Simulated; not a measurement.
# C2N2O6, PBE: a self-consistent calculation at fixed positions

Program: an electronic-structure code (development build), plane waves with its own PAW datasets. The cell is a known structure type with other elements put in, then strained and with its atoms displaced. It was generated, and needn't be a real material.

## Input

Lengths are in Å, energies in eV and positions fractional. Keys for the starting density, mixing and convergence are left out.

```yaml
crystal:
  lattice:
    - [1.93213, -4.183003, 0.026446]
    - [-0.117049, 2.479124, -3.793218]
    - [5.713839, -0.05095, 0.138442]
  atoms:
    - { symbol: C, position: [0.995479, 0.001067, 0.001701] }
    - { symbol: C, position: [0.997536, 0.493542, 0.500383] }
    - { symbol: "N", position: [0.487251, 0.75097, 0.762001] }
    - { symbol: "N", position: [0.509665, 0.256493, 0.250589] }
    - { symbol: O, position: [0.988864, 0.75733, 0.74756] }
    - { symbol: O, position: [0.491828, 0.237127, 0.751494] }
    - { symbol: O, position: [0.007328, 0.261122, 0.750986] }
    - { symbol: O, position: [0.016309, 0.252362, 0.247249] }
    - { symbol: O, position: [0.491854, 0.761199, 0.254517] }
    - { symbol: O, position: [0.991636, 0.73239, 0.255594] }
kpoints:
  mp_grid: { grid: [5, 5, 4], shift: [0.5, 0.5, 0.5] }
magnetization:
  spin_polarized: false
scf:
  occupations: { method: fermi_dirac }
  lower_state_search: "off"
hamiltonian:
  pseudopotentials: { kind: paw }
  xc: pbe
basis:
  ecutwfc: 420
```

## Result

- Free energy: -4633.4764 eV per cell, -463.3476 eV per atom (its zero depends on the PAW datasets)
- Energy extrapolated to zero smearing: -4633.2696 eV per cell
- Valence electrons: 54
- k-points at the start of the run: 50
- Spin: not polarised

Electrons near each atom are the smooth valence density's integral over a sphere (radii in Å: C 1.06, N 1.02, O 0.95). The spheres may overlap, only waves up to 11 Å⁻¹ are summed, and the values aren't ionic charges.

| Atom | Electrons |
|---|---|
| C 1 | 3.27 |
| C 2 | 3.30 |
| N 3 | 4.01 |
| N 4 | 4.01 |
| O 5 | 5.36 |
| O 6 | 5.34 |
| O 7 | 5.31 |
| O 8 | 5.38 |
| O 9 | 5.34 |
| O 10 | 5.30 |

Long-wave Fourier components of the smooth valence density, as its integral over the cell times exp(-iG·r), in electrons:

| h k l | d, Å | Re | Im |
|---|---|---|---|
| 0 0 1 | 5.045 | 0.05 | -0.03 |
| 1 0 1 | 3.835 | -0.14 | 0.00 |
| 0 1 0 | 3.801 | -0.12 | -0.13 |
| 1 -1 0 | 3.800 | -0.53 | 0.12 |
| 1 -1 1 | 3.579 | 6.96 | 0.93 |
| 1 0 0 | 3.498 | 6.88 | -0.56 |
| 0 1 1 | 3.411 | 6.76 | 0.48 |
| 0 1 -1 | 2.762 | 1.06 | -0.72 |
| 1 0 2 | 2.744 | 0.98 | -0.08 |
| 1 -1 -1 | 2.682 | 0.88 | -0.02 |
| 0 0 2 | 2.522 | -24.2 | 0.69 |
| 1 -1 2 | 2.458 | 0.10 | 0.00 |
| 1 0 -1 | 2.397 | -0.27 | -0.02 |
| 0 1 2 | 2.349 | -0.62 | -0.03 |

This state isn't known to be the ground state.
